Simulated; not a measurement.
# WO3Sr, r2SCAN +U with spin-orbit coupling: a self-consistent calculation at fixed positions

Program: an electronic-structure code (development build), plane waves with its own PAW datasets. The cell is a known structure type with other elements put in, at an estimated volume, with no exact symmetry. It was generated, and needn't be a real material.

## Input

Lengths are in Å, energies in eV and positions fractional. Keys for the starting density, mixing and convergence are left out.

```yaml
crystal:
  lattice:
    - [4.07644087, 0.0, 0.0]
    - [0.0, 4.07644087, 0.0]
    - [0.0, 0.0, 4.07644087]
  atoms:
    - { symbol: W, position: [0.005096009, 0.017572579, 0.998767956] }
    - { symbol: O, position: [0.488674246, 0.009541724, 0.969748727] }
    - { symbol: O, position: [0.997473991, 0.523091552, 0.995702664] }
    - { symbol: O, position: [0.023834454, 0.990868099, 0.497054957] }
    - { symbol: Sr, position: [0.528282544, 0.52311314, 0.508471073] }
kpoints:
  mp_grid: { grid: [5, 5, 5], shift: [0.5, 0.5, 0.5] }
magnetization:
  noncollinear: true
  spin_orbit: true
scf:
  occupations: { method: fermi_dirac, width: 0.0188 }
hamiltonian:
  pseudopotentials: { kind: paw_fr }
  xc: r2scan
  hubbard:
    projectors: all-electron-ortho-atomic
    sites: [{ species: W, l: d, u_eff: 3.34 }]
basis:
  ecutwfc: 500
```

## Result

- Free energy: -15630.3486 eV per cell, -3126.0697 eV per atom (its zero depends on the PAW datasets)
- Energy extrapolated to zero smearing: -15630.3482 eV per cell
- Valence electrons: 42
- k-points at the start of the run: 63
- Spin: spinor wavefunctions, with every site's spin moment under 0.01 μB

Electrons near each atom are the smooth valence density's integral over a sphere (radii in Å: W 1.40, O 0.95, Sr 1.40). The spheres may overlap, only waves up to 11 Å⁻¹ are summed, and the values aren't ionic charges.

| Atom | Electrons |
|---|---|
| W 1 | 12.81 |
| O 2 | 5.77 |
| O 3 | 5.77 |
| O 4 | 5.76 |
| Sr 5 | 7.98 |

Eigenvalues of the Hubbard occupation matrices (spin and orbital together):

- W 1 5d: 0.30 0.30 0.30 0.30 0.30 0.30 0.52 0.52 0.70 0.70

Long-wave Fourier components of the smooth valence density, as its integral over the cell times exp(-iG·r), in electrons:

| h k l | d, Å | Re | Im |
|---|---|---|---|
| 0 0 1 | 4.076 | 8.35 | 1.44 |
| 0 1 0 | 4.076 | 8.54 | 0.60 |
| 1 0 0 | 4.076 | 8.54 | -0.26 |
| 0 1 1 | 2.882 | 6.76 | -0.83 |
| 0 1 -1 | 2.882 | 6.76 | -1.73 |
| 1 0 1 | 2.882 | 6.94 | -1.56 |
| 1 0 -1 | 2.882 | 6.95 | 0.40 |
| 1 1 0 | 2.882 | 6.63 | -2.28 |
| 1 -1 0 | 2.882 | 6.87 | -1.80 |
| 1 1 1 | 2.353 | -8.82 | 0.39 |
| 1 1 -1 | 2.353 | -8.90 | 1.72 |
| 1 -1 1 | 2.353 | -8.78 | -0.45 |
| 1 -1 -1 | 2.353 | -8.97 | 0.85 |
| 0 0 2 | 2.038 | 15.5 | 1.24 |

A later search on this cell and these settings reached a lower state, so the state above isn't the ground state.
